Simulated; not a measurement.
# HoSe2Cs, PBE: a self-consistent calculation at fixed positions

Program: an electronic-structure code (development build), plane waves with its own PAW datasets. The cell is a known structure type with other elements put in, then strained and with its atoms displaced. It was generated, and needn't be a real material.

## Input

Lengths are in Å, energies in eV and positions fractional. Keys for the starting density, mixing and convergence are left out.

```yaml
crystal:
  lattice:
    - [2.15672, 3.557081, -0.027118]
    - [-2.099375, 3.523973, 0.007912]
    - [-0.085189, -2.381267, 7.643284]
  atoms:
    - { symbol: Ho, position: [0.487912, 0.518348, 0.502023] }
    - { symbol: Se, position: [0.206221, 0.216087, 0.68589] }
    - { symbol: Se, position: [0.750901, 0.803268, 0.30648] }
    - { symbol: Cs, position: [0.003018, 0.000569, 0.997384] }
kpoints:
  mp_grid: { grid: [5, 5, 3], shift: [0.5, 0.0, 0.5] }
magnetization:
  spin_polarized: false
scf:
  occupations: { method: fermi_dirac }
  lower_state_search: "off"
hamiltonian:
  pseudopotentials: { kind: paw }
  xc: pbe
basis:
  ecutwfc: 420
```

## Result

- Free energy: -27931.7434 eV per cell, -6982.9358 eV per atom (its zero depends on the PAW datasets)
- Energy extrapolated to zero smearing: -27931.4050 eV per cell
- Valence electrons: 62
- k-points at the start of the run: 38
- Spin: not polarised

Electrons near each atom are the smooth valence density's integral over a sphere (radii in Å: Ho 1.40, Se 1.40, Cs 1.40). The spheres may overlap, only waves up to 11 Å⁻¹ are summed, and the values aren't ionic charges.

| Atom | Electrons |
|---|---|
| Ho 1 | 18.96 |
| Se 2 | 15.17 |
| Se 3 | 15.13 |
| Cs 4 | 6.73 |

Long-wave Fourier components of the smooth valence density, as its integral over the cell times exp(-iG·r), in electrons:

| h k l | d, Å | Re | Im |
|---|---|---|---|
| 0 0 1 | 7.636 | -23.0 | 0.09 |
| 0 0 2 | 3.818 | 1.74 | -1.13 |
| 1 0 0 | 3.617 | -7.55 | -0.77 |
| 0 1 0 | 3.584 | -4.28 | 1.31 |
| 1 0 -1 | 3.515 | -4.44 | -1.41 |
| 1 1 -1 | 3.501 | -11.8 | 0.21 |
| 0 1 -1 | 3.442 | -5.08 | 0.41 |
| 1 1 0 | 3.377 | -3.19 | -2.25 |
| 0 1 1 | 3.077 | 34.5 | -2.36 |
| 1 0 1 | 3.068 | 36.0 | 3.92 |
| 1 1 -2 | 3.018 | 37.4 | 0.18 |
| 1 0 -2 | 2.890 | 1.91 | -0.41 |
| 0 1 -2 | 2.825 | -0.63 | 0.02 |
| 1 1 1 | 2.794 | 4.42 | 2.12 |

This state isn't known to be the ground state.
